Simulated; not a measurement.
# CuO2Ca2Br2, r2SCAN +U: a self-consistent calculation at fixed positions

Program: an electronic-structure code (development build), plane waves with its own PAW datasets. The cell is strained, with displaced atoms. It was generated, and needn't be a real material.

## Input

Lengths are in Å, energies in eV and positions fractional. Keys for the starting density, mixing and convergence are left out.

```yaml
crystal:
  lattice:
    - [0.065209, 3.627725, 0.047615]
    - [3.778047, 0.065209, -0.040405]
    - [2.011635, 1.7404, -8.813971]
  atoms:
    - { symbol: Cu, position: [0.015728, 0.971081, 0.004906] }
    - { symbol: O, position: [0.474456, 0.013557, 0.9962] }
    - { symbol: O, position: [0.9939, 0.539147, 0.990319] }
    - { symbol: Ca, position: [0.409897, 0.392398, 0.187991] }
    - { symbol: Ca, position: [0.563529, 0.600193, 0.816931] }
    - { symbol: Br, position: [0.149018, 0.164483, 0.659584] }
    - { symbol: Br, position: [0.830999, 0.817026, 0.327101] }
kpoints:
  mp_grid: { grid: [5, 5, 2], shift: [0.0, 0.0, 0.5] }
magnetization:
  spin_polarized: true
scf:
  occupations: { method: fermi_dirac }
hamiltonian:
  pseudopotentials: { kind: paw }
  xc: r2scan
  hubbard:
    projectors: all-electron-ortho-atomic
    sites: [{ species: Cu, l: d, u_eff: 1.1 }]
basis:
  ecutwfc: 500
```

## Result

- Free energy: -17005.5243 eV per cell, -2429.3606 eV per atom (its zero depends on the PAW datasets)
- Energy extrapolated to zero smearing: -17005.5127 eV per cell
- Valence electrons: 65
- k-points at the start of the run: 25
- Spin: collinear, with every site's spin moment under 0.01 μB

Electrons near each atom are the smooth valence density's integral over a sphere (radii in Å: Cu 1.40, O 0.95, Ca 1.40, Br 1.40). The spheres may overlap, only waves up to 11 Å⁻¹ are summed, and the values aren't ionic charges.

| Atom | Electrons |
|---|---|
| Cu 1 | 20.44 |
| O 2 | 5.87 |
| O 3 | 5.85 |
| Ca 4 | 8.53 |
| Ca 5 | 8.57 |
| Br 6 | 6.21 |
| Br 7 | 6.23 |

Eigenvalues of the Hubbard occupation matrices (spin up; spin down):

- Cu 1 3d: 0.75 0.96 0.99 0.99 0.99; 0.75 0.96 0.99 0.99 0.99

Long-wave Fourier components of the smooth valence density, as its integral over the cell times exp(-iG·r), in electrons:

| h k l | d, Å | Re | Im |
|---|---|---|---|
| 0 0 1 | 8.814 | 30.8 | -0.40 |
| 0 0 2 | 4.407 | 12.6 | -0.22 |
| 0 1 1 | 3.708 | 8.44 | 3.32 |
| 0 1 0 | 3.676 | 8.83 | 3.61 |
| 1 0 0 | 3.569 | 8.31 | -2.83 |
| 1 0 1 | 3.533 | 8.96 | -2.73 |
| 0 1 2 | 3.208 | 9.53 | 1.21 |
| 0 1 -1 | 3.146 | 11.1 | 4.05 |
| 1 0 -1 | 3.121 | 9.31 | -1.77 |
| 1 0 2 | 3.050 | 11.6 | -3.29 |
| 0 0 3 | 2.938 | 18.2 | 0.99 |
| 1 1 1 | 2.663 | 19.9 | 2.56 |
| 0 1 3 | 2.605 | 24.8 | 1.52 |
| 1 -1 0 | 2.570 | 18.7 | -5.27 |

This state isn't known to be the ground state.
